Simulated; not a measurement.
# Rh2Bi4, PBE: a self-consistent calculation at fixed positions

Program: an electronic-structure code (development build), plane waves with its own PAW datasets. The cell is a known structure type with other elements put in, then strained and with its atoms displaced. It was generated, and needn't be a real material.

## Input

Lengths are in Å, energies in eV and positions fractional. Keys for the starting density, mixing and convergence are left out.

```yaml
crystal:
  lattice:
    - [-0.019888, 4.003615, 0.066398]
    - [6.533758, -2.033321, -0.07837]
    - [1.108674, -0.094084, -5.351986]
  atoms:
    - { symbol: Rh, position: [0.208797, 0.459204, 0.672145] }
    - { symbol: Rh, position: [0.757139, 0.549047, 0.332779] }
    - { symbol: Bi, position: [0.392942, 0.853034, 0.313812] }
    - { symbol: Bi, position: [0.574628, 0.167348, 0.709516] }
    - { symbol: Bi, position: [0.131943, 0.299592, 0.185834] }
    - { symbol: Bi, position: [0.848015, 0.683681, 0.83144] }
kpoints:
  mp_grid: { grid: [5, 3, 4], shift: [0.0, 0.5, 0.5] }
magnetization:
  spin_polarized: false
scf:
  occupations: { method: fermi_dirac }
  lower_state_search: "off"
hamiltonian:
  pseudopotentials: { kind: paw }
  xc: pbe
basis:
  ecutwfc: 420
```

## Result

- Free energy: -62392.4743 eV per cell, -10398.7457 eV per atom (its zero depends on the PAW datasets)
- Energy extrapolated to zero smearing: -62392.4161 eV per cell
- Valence electrons: 94
- k-points at the start of the run: 30
- Spin: not polarised

Electrons near each atom are the smooth valence density's integral over a sphere (radii in Å: Rh 1.40, Bi 1.40). The spheres may overlap, only waves up to 11 Å⁻¹ are summed, and the values aren't ionic charges.

| Atom | Electrons |
|---|---|
| Rh 1 | 16.49 |
| Rh 2 | 16.43 |
| Bi 3 | 12.85 |
| Bi 4 | 12.88 |
| Bi 5 | 12.88 |
| Bi 6 | 12.92 |

Long-wave Fourier components of the smooth valence density, as its integral over the cell times exp(-iG·r), in electrons:

| h k l | d, Å | Re | Im |
|---|---|---|---|
| 0 1 0 | 6.379 | -24.4 | -0.61 |
| 0 0 1 | 5.342 | -11.2 | 0.21 |
| 0 1 1 | 4.597 | 11.0 | -2.62 |
| 1 -1 0 | 3.821 | -4.51 | -2.41 |
| 1 0 0 | 3.815 | -0.29 | -0.48 |
| 0 1 -1 | 3.729 | -0.10 | 1.17 |
| 1 -1 -1 | 3.257 | 7.40 | 1.77 |
| 0 2 0 | 3.189 | 0.05 | -1.46 |
| 1 0 1 | 3.151 | 6.73 | 1.45 |
| 1 0 -1 | 3.060 | 7.59 | 1.52 |
| 0 2 1 | 3.032 | 0.85 | -1.69 |
| 1 -1 1 | 2.978 | 6.37 | -2.03 |
| 1 -2 0 | 2.918 | -25.8 | -1.29 |
| 1 1 0 | 2.910 | -23.4 | -2.38 |

This state isn't known to be the ground state.
